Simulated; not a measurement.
# Cm2As2, r2SCAN: a self-consistent calculation at fixed positions

Program: an electronic-structure code (development build), plane waves with its own PAW datasets. The cell is strained, with displaced atoms. It was generated, and needn't be a real material.

## Input

Lengths are in Å, energies in eV and positions fractional. Keys for the starting density, mixing and convergence are left out.

```yaml
crystal:
  lattice:
    - [-2.78618, 5.914904, 2.925891]
    - [2.976192, 0.18142, 2.753062]
    - [3.088359, 3.073914, 0.069254]
  atoms:
    - { symbol: Cm, position: [0.229735, 0.762514, 0.511115] }
    - { symbol: Cm, position: [0.756007, 0.279845, 0.473526] }
    - { symbol: As, position: [0.004302, 0.959171, 0.008024] }
    - { symbol: As, position: [0.489862, 0.506952, 0.002994] }
kpoints:
  mp_grid: { grid: [3, 6, 5], shift: [0.0, 0.5, 0.0] }
magnetization:
  spin_polarized: false
scf:
  occupations: { method: fermi_dirac }
  lower_state_search: standard
hamiltonian:
  pseudopotentials: { kind: paw }
  xc: r2scan
basis:
  ecutwfc: 500
```

## Result

- Free energy: -42122.3984 eV per cell, -10530.5996 eV per atom (its zero depends on the PAW datasets)
- Energy extrapolated to zero smearing: -42122.2857 eV per cell
- Valence electrons: 66
- k-points at the start of the run: 45
- Spin: not polarised

Electrons near each atom are the smooth valence density's integral over a sphere (radii in Å: Cm 1.40, As 1.40). The spheres may overlap, only waves up to 11 Å⁻¹ are summed, and the values aren't ionic charges.

| Atom | Electrons |
|---|---|
| Cm 1 | 15.48 |
| Cm 2 | 15.49 |
| As 3 | 14.45 |
| As 4 | 14.25 |

Long-wave Fourier components of the smooth valence density, as its integral over the cell times exp(-iG·r), in electrons:

| h k l | d, Å | Re | Im |
|---|---|---|---|
| 1 0 0 | 6.682 | 2.56 | -1.14 |
| 0 1 1 | 3.644 | -1.66 | 3.19 |
| 1 0 1 | 3.562 | 0.79 | -1.30 |
| 1 1 1 | 3.476 | 0.03 | 2.89 |
| 0 0 1 | 3.364 | 0.58 | -1.78 |
| 2 0 0 | 3.341 | 0.72 | -1.07 |
| 0 1 0 | 3.297 | -1.47 | 3.39 |
| 1 -1 0 | 3.205 | 0.53 | -5.50 |
| 1 -1 -1 | 2.979 | 38.5 | 1.34 |
| 2 0 1 | 2.962 | 38.7 | 2.64 |
| 1 1 0 | 2.759 | 36.0 | 0.87 |
| 2 1 1 | 2.722 | -1.83 | 0.82 |
| 1 0 -1 | 2.647 | -3.30 | -0.53 |
| 2 -1 0 | 2.603 | -2.06 | -4.77 |

This state isn't known to be the ground state.
